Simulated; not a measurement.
# Al2Ta6C4, PBE: a self-consistent calculation at fixed positions

Program: an electronic-structure code (development build), plane waves with its own PAW datasets. The cell is a crystal's, with a point defect. It was generated, and needn't be a real material. It carries a charge of -2 e.

## Input

Lengths are in Å, energies in eV and positions fractional. Keys for the starting density, mixing and convergence are left out.

```yaml
crystal:
  lattice:
    - [3.201731, 0.006989, 0.03783]
    - [-1.594813, 2.746525, 0.006411]
    - [0.23427, 0.1811, 19.602592]
  atoms:
    - { symbol: Al, position: [0.654915, 0.303914, 0.628747] }
    - { symbol: Ta, position: [0.34519, 0.664799, 0.13787] }
    - { symbol: Ta, position: [0.708596, 0.341429, 0.866761] }
    - { symbol: Ta, position: [0.318971, 0.721353, 0.372149] }
    - { symbol: Ta, position: [0.961516, 0.030162, 0.486511] }
    - { symbol: Ta, position: [0.01937, 0.963865, 0.010075] }
    - { symbol: Ta, position: [0.971204, 0.01186, 0.747925] }
    - { symbol: Al, position: [0.036368, 1.6e-05, 0.2406] }
    - { symbol: C, position: [0.359964, 0.671999, 0.555493] }
    - { symbol: C, position: [0.695078, 0.330165, 0.064137] }
    - { symbol: C, position: [0.293269, 0.594156, 0.940086] }
    - { symbol: C, position: [0.609594, 0.268703, 0.436258] }
kpoints:
  mp_grid: { grid: [6, 7, 1], shift: [0.5, 0.0, 0.5] }
magnetization:
  spin_polarized: false
scf:
  occupations: { method: gaussian, width: 0.0108 }
  lower_state_search: "off"
hamiltonian:
  pseudopotentials: { kind: paw }
  xc: pbe
total_charge: -2
basis:
  ecutwfc: 420
```

## Result

- Free energy: -61642.3482 eV per cell, -5136.8623 eV per atom (its zero depends on the PAW datasets)
- Energy extrapolated to zero smearing: -61642.3478 eV per cell
- Valence electrons: 102
- k-points at the start of the run: 21
- Spin: not polarised

Electrons near each atom are the smooth valence density's integral over a sphere (radii in Å: Al 1.40, Ta 1.40, C 1.06). The spheres may overlap, only waves up to 11 Å⁻¹ are summed, and the values aren't ionic charges.

| Atom | Electrons |
|---|---|
| Al 1 | 2.17 |
| Ta 2 | 11.44 |
| Ta 3 | 11.34 |
| Ta 4 | 11.61 |
| Ta 5 | 12.07 |
| Ta 6 | 11.81 |
| Ta 7 | 11.18 |
| Al 8 | 2.26 |
| C 9 | 3.87 |
| C 10 | 4.16 |
| C 11 | 3.96 |
| C 12 | 4.43 |

Long-wave Fourier components of the smooth valence density, as the integral over the cell of the density times exp(-iG·r), in electrons:

| h k l | d, Å | Re | Im |
|---|---|---|---|
| 0 0 1 | 19.596 | 5.92 | 0.38 |
| 0 0 2 | 9.798 | 16.4 | 9.62 |
| 0 0 3 | 6.532 | -8.71 | -19.4 |
| 0 0 4 | 4.899 | 0.38 | 2.32 |
| 0 0 5 | 3.919 | -1.50 | 7.87 |
| 0 0 6 | 3.266 | 4.84 | -7.19 |
| 0 0 7 | 2.799 | 6.87 | -8.18 |
| 1 0 0 | 2.771 | 5.85 | -2.97 |
| 1 -1 0 | 2.762 | 1.27 | 6.64 |
| 1 0 1 | 2.756 | -9.86 | 10.2 |
| 0 1 0 | 2.750 | 6.24 | 4.50 |
| 1 -1 1 | 2.739 | 4.80 | 1.28 |
| 1 0 -1 | 2.733 | 10.7 | -5.52 |
| 1 -1 -1 | 2.730 | -6.25 | -13.2 |

This state isn't known to be the ground state.
